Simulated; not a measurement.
# Ba2O8NH3NiAg2, r2SCAN: a self-consistent calculation at fixed positions

Program: an electronic-structure code (development build), plane waves with its own PAW datasets. The cell is a stack of two films. It was generated, and needn't be a real material.

## Input

Lengths are in Å, energies in eV and positions fractional. Keys for the starting density, mixing and convergence are left out.

```yaml
crystal:
  lattice:
    - [3.311609, -0.014569, 0.009314]
    - [0.03271, -7.619792, -0.014163]
    - [0.024881, 0.016851, 9.003378]
  atoms:
    - { symbol: Ba, position: [0.667056, 0.561263, 0.281533] }
    - { symbol: Ba, position: [0.700542, 0.072793, 0.53565] }
    - { symbol: O, position: [0.680856, 0.154636, 0.194454] }
    - { symbol: O, position: [0.677015, 0.897913, 0.062428] }
    - { symbol: O, position: [0.703357, 0.653323, 0.625543] }
    - { symbol: "N", position: [0.673951, 0.061104, 0.055705] }
    - { symbol: O, position: [0.199748, 0.84473, 0.366272] }
    - { symbol: O, position: [0.202314, 0.343001, 0.437737] }
    - { symbol: O, position: [0.163848, 0.51594, 0.059999] }
    - { symbol: H, position: [0.192305, 0.920302, 0.271894] }
    - { symbol: H, position: [0.174648, 0.42054, 0.545949] }
    - { symbol: H, position: [0.192787, 0.380007, 0.062168] }
    - { symbol: Ni, position: [0.263417, 0.223615, 0.958899] }
    - { symbol: Ag, position: [0.296729, 0.830232, 0.853687] }
    - { symbol: Ag, position: [0.793624, 0.542912, 0.82334] }
    - { symbol: O, position: [0.307389, 0.306714, 0.767202] }
    - { symbol: O, position: [0.786978, 0.080387, 0.876767] }
kpoints:
  mp_grid: { grid: [5, 3, 2], shift: [0.5, 0.5, 0.0] }
magnetization:
  spin_polarized: false
scf:
  occupations: { method: gaussian, width: 0.0983 }
  lower_state_search: "off"
hamiltonian:
  pseudopotentials: { kind: paw }
  xc: r2scan
basis:
  ecutwfc: 500
```

## Result

- Free energy: -37953.3640 eV per cell, -2232.5508 eV per atom (its zero depends on the PAW datasets)
- Energy extrapolated to zero smearing: -37953.3389 eV per cell
- Valence electrons: 132
- k-points at the start of the run: 16
- Spin: not polarised

Electrons near each atom are the smooth valence density's integral over a sphere (radii in Å: Ba 1.40, O 0.95, N 1.02, H 0.66, Ni 1.38, Ag 1.40). The spheres may overlap, only waves up to 11 Å⁻¹ are summed, and the values aren't ionic charges.

| Atom | Electrons |
|---|---|
| Ba 1 | 7.39 |
| Ba 2 | 7.33 |
| O 3 | 5.62 |
| O 4 | 5.99 |
| O 5 | 5.42 |
| N 6 | 5.69 |
| O 7 | 5.76 |
| O 8 | 5.70 |
| O 9 | 5.74 |
| H 10 | 0.92 |
| H 11 | 0.71 |
| H 12 | 1.00 |
| Ni 13 | 17.97 |
| Ag 14 | 17.90 |
| Ag 15 | 18.03 |
| O 16 | 5.50 |
| O 17 | 5.55 |

Long-wave Fourier components of the smooth valence density, as its integral over the cell times exp(-iG·r), in electrons:

| h k l | d, Å | Re | Im |
|---|---|---|---|
| 0 0 1 | 9.003 | 33.8 | 23.3 |
| 0 1 0 | 7.620 | -0.70 | -3.61 |
| 0 1 -1 | 5.827 | 11.3 | -0.36 |
| 0 1 1 | 5.805 | -0.34 | -12.6 |
| 0 0 2 | 4.502 | 4.93 | 31.3 |
| 0 1 -2 | 3.882 | 19.9 | -16.0 |
| 0 1 2 | 3.869 | 9.55 | -19.0 |
| 0 2 0 | 3.810 | -2.09 | -5.01 |
| 0 2 -1 | 3.513 | -3.98 | 0.39 |
| 0 2 1 | 3.504 | -1.60 | -7.82 |
| 1 0 0 | 3.312 | -6.20 | -5.64 |
| 1 0 1 | 3.114 | -0.91 | -8.64 |
| 1 0 -1 | 3.102 | -4.86 | -8.45 |
| 1 1 0 | 3.047 | -17.9 | -5.24 |

This state isn't known to be the ground state.
